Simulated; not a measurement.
# CaCo2Au9, a composed functional: a self-consistent calculation at fixed positions

Program: an electronic-structure code (development build), plane waves with its own PAW datasets. The cell is a known structure type with other elements put in, then strained and with its atoms displaced. It was generated, and needn't be a real material.

## Input

Lengths are in Å, energies in eV and positions fractional. Keys for the starting density, mixing and convergence are left out.

```yaml
crystal:
  lattice:
    - [8.654911, 0.049845, 0.117674]
    - [-4.284288, 7.414628, -0.046254]
    - [0.058321, 0.007201, 4.153935]
  atoms:
    - { symbol: Ca, position: [0.998654, 0.007491, 0.01114] }
    - { symbol: Co, position: [0.334149, 0.66132, 0.989902] }
    - { symbol: Co, position: [0.67495, 0.34706, 0.992515] }
    - { symbol: Au, position: [0.509322, 0.001901, 0.997658] }
    - { symbol: Au, position: [0.501102, 0.496009, 0.99556] }
    - { symbol: Au, position: [0.009351, 0.506176, 0.993947] }
    - { symbol: Au, position: [0.222939, 0.434369, 0.496165] }
    - { symbol: Au, position: [0.78029, 0.199057, 0.480765] }
    - { symbol: Au, position: [0.568001, 0.791827, 0.499433] }
    - { symbol: Au, position: [0.79443, 0.56672, 0.509026] }
    - { symbol: Au, position: [0.210766, 0.785086, 0.490139] }
    - { symbol: Au, position: [0.428304, 0.207067, 0.498152] }
kpoints:
  mp_grid: { grid: [3, 3, 4], shift: [0.0, 0.5, 0.5] }
magnetization:
  spin_polarized: false
scf:
  occupations: { method: fermi_dirac }
  lower_state_search: "off"
hamiltonian:
  pseudopotentials: { kind: paw }
  xc:
    exchange: { pbe: { weight: 1.0, kappa: 0.723, mu: 0.1693 } }
    correlation: lda
basis:
  ecutwfc: 420
```

## Result

- Free energy: -130523.2031 eV per cell, -10876.9336 eV per atom (its zero depends on the PAW datasets)
- Energy extrapolated to zero smearing: -130522.9953 eV per cell
- Valence electrons: 215
- k-points at the start of the run: 18
- Spin: not polarised

Electrons near each atom are the smooth valence density's integral over a sphere (radii in Å: Ca 1.40, Co 1.39, Au 1.40). The spheres may overlap, only waves up to 11 Å⁻¹ are summed, and the values aren't ionic charges.

| Atom | Electrons |
|---|---|
| Ca 1 | 8.18 |
| Co 2 | 16.74 |
| Co 3 | 16.70 |
| Au 4 | 17.84 |
| Au 5 | 17.86 |
| Au 6 | 17.85 |
| Au 7 | 17.75 |
| Au 8 | 17.72 |
| Au 9 | 17.74 |
| Au 10 | 17.76 |
| Au 11 | 17.71 |
| Au 12 | 17.71 |

Long-wave Fourier components of the smooth valence density, as its integral over the cell times exp(-iG·r), in electrons:

| h k l | d, Å | Re | Im |
|---|---|---|---|
| 1 0 0 | 7.517 | -40.6 | 0.05 |
| 1 -1 0 | 7.442 | -42.1 | 1.50 |
| 0 1 0 | 7.439 | -40.0 | 0.69 |
| 2 -1 0 | 4.326 | 14.1 | -3.84 |
| 1 1 0 | 4.324 | 13.6 | 3.95 |
| 1 -2 0 | 4.282 | 13.1 | 5.47 |
| 0 0 1 | 4.153 | -8.27 | -0.13 |
| 2 0 0 | 3.759 | 0.54 | -0.74 |
| 2 -2 0 | 3.721 | -4.06 | -0.41 |
| 0 2 0 | 3.720 | 7.99 | -3.39 |
| 1 0 1 | 3.675 | -7.89 | -0.35 |
| 1 -1 1 | 3.661 | -4.86 | 1.25 |
| 0 1 1 | 3.631 | -13.4 | -3.54 |
| 0 1 -1 | 3.621 | -10.4 | 2.72 |

This state isn't known to be the ground state.
